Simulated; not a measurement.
# Lu4H7, PBE: a self-consistent calculation at fixed positions

Program: an electronic-structure code (development build), plane waves with its own PAW datasets. The cell is a crystal's, with a point defect. It was generated, and needn't be a real material.

## Input

Lengths are in Å, energies in eV and positions fractional. Keys for the starting density, mixing and convergence are left out.

```yaml
crystal:
  lattice:
    - [-5.032223, -0.051509, -0.193168]
    - [0.193168, 0.014154, 4.928761]
    - [-2.368019, 4.98194, 2.381951]
  atoms:
    - { symbol: Lu, position: [0.986605, 0.007101, 0.98524] }
    - { symbol: Lu, position: [0.507196, 0.492441, 0.002202] }
    - { symbol: Lu, position: [0.238331, 0.738128, 0.513699] }
    - { symbol: Lu, position: [0.744936, 0.252697, 0.503887] }
    - { symbol: H, position: [0.615871, 0.122518, 0.25587] }
    - { symbol: H, position: [0.111641, 0.626795, 0.243579] }
    - { symbol: H, position: [0.860002, 0.875889, 0.750527] }
    - { symbol: H, position: [0.381125, 0.369042, 0.739752] }
    - { symbol: H, position: [0.876777, 0.38257, 0.742662] }
    - { symbol: H, position: [0.364406, 0.874609, 0.769839] }
    - { symbol: H, position: [0.613745, 0.622737, 0.253905] }
kpoints:
  mp_grid: { grid: [4, 4, 4], shift: [0.5, 0.5, 0.0] }
magnetization:
  spin_polarized: false
scf:
  occupations: { method: fermi_dirac }
  lower_state_search: "off"
hamiltonian:
  pseudopotentials: { kind: paw }
  xc: pbe
basis:
  ecutwfc: 420
```

## Result

- Free energy: -59047.1116 eV per cell, -5367.9192 eV per atom (its zero depends on the PAW datasets)
- Energy extrapolated to zero smearing: -59047.0681 eV per cell
- Valence electrons: 107
- k-points at the start of the run: 32
- Spin: not polarised

Electrons near each atom are the smooth valence density's integral over a sphere (radii in Å: Lu 1.40, H 0.66). The spheres may overlap, only waves up to 11 Å⁻¹ are summed, and the values aren't ionic charges.

| Atom | Electrons |
|---|---|
| Lu 1 | 22.98 |
| Lu 2 | 22.96 |
| Lu 3 | 22.97 |
| Lu 4 | 23.00 |
| H 5 | 0.71 |
| H 6 | 0.70 |
| H 7 | 0.73 |
| H 8 | 0.71 |
| H 9 | 0.74 |
| H 10 | 0.71 |
| H 11 | 0.72 |

Long-wave Fourier components of the smooth valence density, as its integral over the cell times exp(-iG·r), in electrons:

| h k l | d, Å | Re | Im |
|---|---|---|---|
| 0 0 1 | 5.000 | -0.02 | 4.87 |
| 1 0 0 | 4.523 | 0.18 | 3.31 |
| 1 0 1 | 4.450 | 0.66 | 5.29 |
| 0 1 1 | 4.421 | 1.30 | 1.06 |
| 0 1 0 | 4.405 | -2.45 | -1.36 |
| 1 -1 0 | 3.657 | -1.01 | -0.35 |
| 1 1 1 | 3.385 | 0.61 | 1.15 |
| 1 -1 -1 | 2.978 | 68.1 | 1.26 |
| 1 -1 1 | 2.927 | 66.9 | 1.54 |
| 1 1 0 | 2.817 | 65.6 | 4.04 |
| 1 0 -1 | 2.803 | -2.09 | -0.33 |
| 1 1 2 | 2.789 | 65.4 | 1.61 |
| 0 1 2 | 2.765 | 0.62 | 1.77 |
| 0 1 -1 | 2.753 | 1.99 | -3.30 |

This state isn't known to be the ground state.
